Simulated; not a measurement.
# Zr2Se2Ge2, PBE: a self-consistent calculation at fixed positions

Program: an electronic-structure code (development build), plane waves with its own PAW datasets. The cell is strained, with displaced atoms. It was generated, and needn't be a real material.

## Input

Lengths are in Å, energies in eV and positions fractional. Keys for the starting density, mixing and convergence are left out.

```yaml
crystal:
  lattice:
    - [3.767095, -0.011278, 0.029114]
    - [-0.011278, 3.734293, -0.024376]
    - [0.064976, -0.054401, 7.986746]
  atoms:
    - { symbol: Zr, position: [0.98324, 0.505443, 0.258056] }
    - { symbol: Zr, position: [0.459497, 0.982612, 0.771128] }
    - { symbol: Se, position: [0.022016, 0.536232, 0.624274] }
    - { symbol: Se, position: [0.546616, 0.958271, 0.376589] }
    - { symbol: Ge, position: [0.992947, 0.957715, 0.995122] }
    - { symbol: Ge, position: [0.523779, 0.557526, 0.976982] }
kpoints:
  mp_grid: { grid: [5, 5, 3], shift: [0.5, 0.0, 0.5] }
magnetization:
  spin_polarized: false
scf:
  occupations: { method: fermi_dirac }
  lower_state_search: "off"
hamiltonian:
  pseudopotentials: { kind: paw }
  xc: pbe
basis:
  ecutwfc: 420
```

## Result

- Free energy: -27899.3344 eV per cell, -4649.8891 eV per atom (its zero depends on the PAW datasets)
- Energy extrapolated to zero smearing: -27899.3178 eV per cell
- Valence electrons: 84
- k-points at the start of the run: 38
- Spin: not polarised

Electrons near each atom are the smooth valence density's integral over a sphere (radii in Å: Zr 1.40, Se 1.40, Ge 1.40). The spheres may overlap, only waves up to 11 Å⁻¹ are summed, and the values aren't ionic charges.

| Atom | Electrons |
|---|---|
| Zr 1 | 10.05 |
| Zr 2 | 10.39 |
| Se 3 | 15.12 |
| Se 4 | 15.16 |
| Ge 5 | 13.48 |
| Ge 6 | 13.54 |

Long-wave Fourier components of the smooth valence density, as its integral over the cell times exp(-iG·r), in electrons:

| h k l | d, Å | Re | Im |
|---|---|---|---|
| 0 0 1 | 7.986 | 5.63 | 2.30 |
| 0 0 2 | 3.993 | 6.93 | 6.67 |
| 1 0 0 | 3.767 | 0.66 | 2.87 |
| 0 1 0 | 3.734 | 0.24 | 13.8 |
| 1 0 1 | 3.428 | 4.52 | 2.09 |
| 0 1 -1 | 3.400 | 2.56 | 6.09 |
| 1 0 -1 | 3.386 | -6.99 | -1.29 |
| 0 1 1 | 3.365 | 0.83 | -1.36 |
| 1 0 2 | 2.762 | -4.45 | -20.5 |
| 0 1 -2 | 2.745 | 2.54 | -14.1 |
| 1 0 -2 | 2.719 | 4.56 | 25.2 |
| 0 1 2 | 2.709 | -0.75 | 23.5 |
| 0 0 3 | 2.662 | 29.5 | 4.88 |
| 1 -1 0 | 2.660 | -10.9 | 2.83 |

This state isn't known to be the ground state.
